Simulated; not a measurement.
# PtTi, a composed functional: a self-consistent calculation at fixed positions

Program: an electronic-structure code (development build), plane waves with its own PAW datasets. The cell is a known structure type with other elements put in, at an estimated volume. It was generated, and needn't be a real material.

## Input

Lengths are in Å, energies in eV and positions fractional. Keys for the starting density, mixing and convergence are left out.

```yaml
crystal:
  lattice:
    - [3.084781, 0.0, 0.0]
    - [0.0, 3.084781, 0.0]
    - [0.0, 0.0, 3.458507]
  atoms:
    - { symbol: Pt, position: [0.0, 0.0, 0.0] }
    - { symbol: Ti, position: [0.5, 0.5, 0.5] }
kpoints:
  mp_grid: { grid: [6, 6, 5], shift: [0.0, 0.0, 0.5] }
magnetization:
  spin_polarized: false
scf:
  occupations: { method: fermi_dirac }
  lower_state_search: "off"
hamiltonian:
  pseudopotentials: { kind: paw }
  xc: { exchange: r2scan, correlation: pbe }
basis:
  ecutwfc: 500
```

## Result

- Free energy: -15040.5895 eV per cell, -7520.2947 eV per atom (its zero depends on the PAW datasets)
- Energy extrapolated to zero smearing: -15040.5439 eV per cell
- Valence electrons: 30
- k-points at the start of the run: 30
- Spin: not polarised

Electrons near each atom are the smooth valence density's integral over a sphere (radii in Å: Pt 1.40, Ti 1.40). The spheres may overlap, only waves up to 11 Å⁻¹ are summed, and the values aren't ionic charges.

| Atom | Electrons |
|---|---|
| Pt 1 | 17.10 |
| Ti 2 | 10.82 |

Long-wave Fourier components of the smooth valence density, as the integral over the cell of the density times exp(-iG·r), in electrons:

| h k l | d, Å | Re | Im |
|---|---|---|---|
| 0 0 1 | 3.458 | 4.21 | 0.00 |
| 0 1 0 | 3.085 | 3.82 | 0.00 |
| 1 0 0 | 3.085 | 3.82 | 0.00 |
| 0 1 1 | 2.302 | 13.6 | 0.00 |
| 0 1 -1 | 2.302 | 13.6 | 0.00 |
| 1 0 1 | 2.302 | 13.6 | 0.00 |
| 1 0 -1 | 2.302 | 13.6 | 0.00 |
| 1 1 0 | 2.181 | 12.6 | 0.00 |
| 1 -1 0 | 2.181 | 12.6 | 0.00 |
| 1 1 1 | 1.845 | 1.10 | 0.00 |
| 1 1 -1 | 1.845 | 1.10 | 0.00 |
| 1 -1 1 | 1.845 | 1.10 | 0.00 |
| 1 -1 -1 | 1.845 | 1.10 | 0.00 |
| 0 0 2 | 1.729 | 8.62 | 0.00 |

This state isn't known to be the ground state.
